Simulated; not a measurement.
# PbTe, a composed functional: a self-consistent calculation at fixed positions

Program: an electronic-structure code (development build), plane waves with its own PAW datasets. The cell matches entry 7222867 of the Crystallography Open Database, at 1.144 times its volume per atom.

## Input

Lengths are in Å, energies in eV and positions fractional. Keys for the starting density, mixing and convergence are left out.

```yaml
crystal:
  lattice:
    - [0.0, 3.219706, 3.219706]
    - [3.219706, 0.0, 3.219706]
    - [3.219706, 3.219706, 0.0]
  atoms:
    - { symbol: Pb, position: [0.0, 0.0, 0.0] }
    - { symbol: Te, position: [0.5, 0.5, 0.5] }
kpoints:
  mp_grid: { grid: [3, 3, 3], shift: [0, 0, 0] }
magnetization:
  spin_polarized: false
scf:
  occupations: { method: fermi_dirac }
hamiltonian:
  pseudopotentials: { kind: paw }
  xc:
    exchange: pbe
    correlation: pbe
    exx: { coeff: 0.484, omega: 0.308 }
basis:
  ecutwfc: 420
```

## Result

The hybrid ran on the mesh above. Its free energy and density were then corrected to a 5×5×5 mesh, by adding the change that a PBE run showed between the two meshes.

- Free energy: -18902.9102 eV per cell, -9451.4551 eV per atom (its zero depends on the PAW datasets)
- Valence electrons: 30
- k-points at the start of the run: 4
- Spin: not polarised

Electrons near each atom are the smooth valence density's integral over a sphere (radii in Å: Pb 1.40, Te 1.40). The spheres may overlap, only waves up to 11 Å⁻¹ are summed, and the values aren't ionic charges.

| Atom | Electrons |
|---|---|
| Pb 1 | 11.83 |
| Te 2 | 14.13 |

Long-wave Fourier components of the smooth valence density, as its integral over the cell times exp(-iG·r), in electrons:

| h k l | d, Å | Re | Im |
|---|---|---|---|
| 0 0 1 | 3.718 | -2.12 | 0.00 |
| 0 1 0 | 3.718 | -2.12 | 0.00 |
| 1 0 0 | 3.718 | -2.12 | 0.00 |
| 1 1 1 | 3.718 | -2.12 | 0.00 |
| 0 1 1 | 3.220 | 17.9 | 0.00 |
| 1 0 1 | 3.220 | 17.9 | 0.00 |
| 1 1 0 | 3.220 | 17.9 | 0.00 |
| 0 1 -1 | 2.277 | 12.3 | 0.00 |
| 1 0 -1 | 2.277 | 12.3 | 0.00 |
| 1 1 2 | 2.277 | 12.3 | 0.00 |
| 1 -1 0 | 2.277 | 12.3 | 0.00 |
| 1 2 1 | 2.277 | 12.3 | 0.00 |
| 2 1 1 | 2.277 | 12.3 | 0.00 |
| 0 1 2 | 1.942 | -1.58 | 0.00 |

This state isn't known to be the ground state.
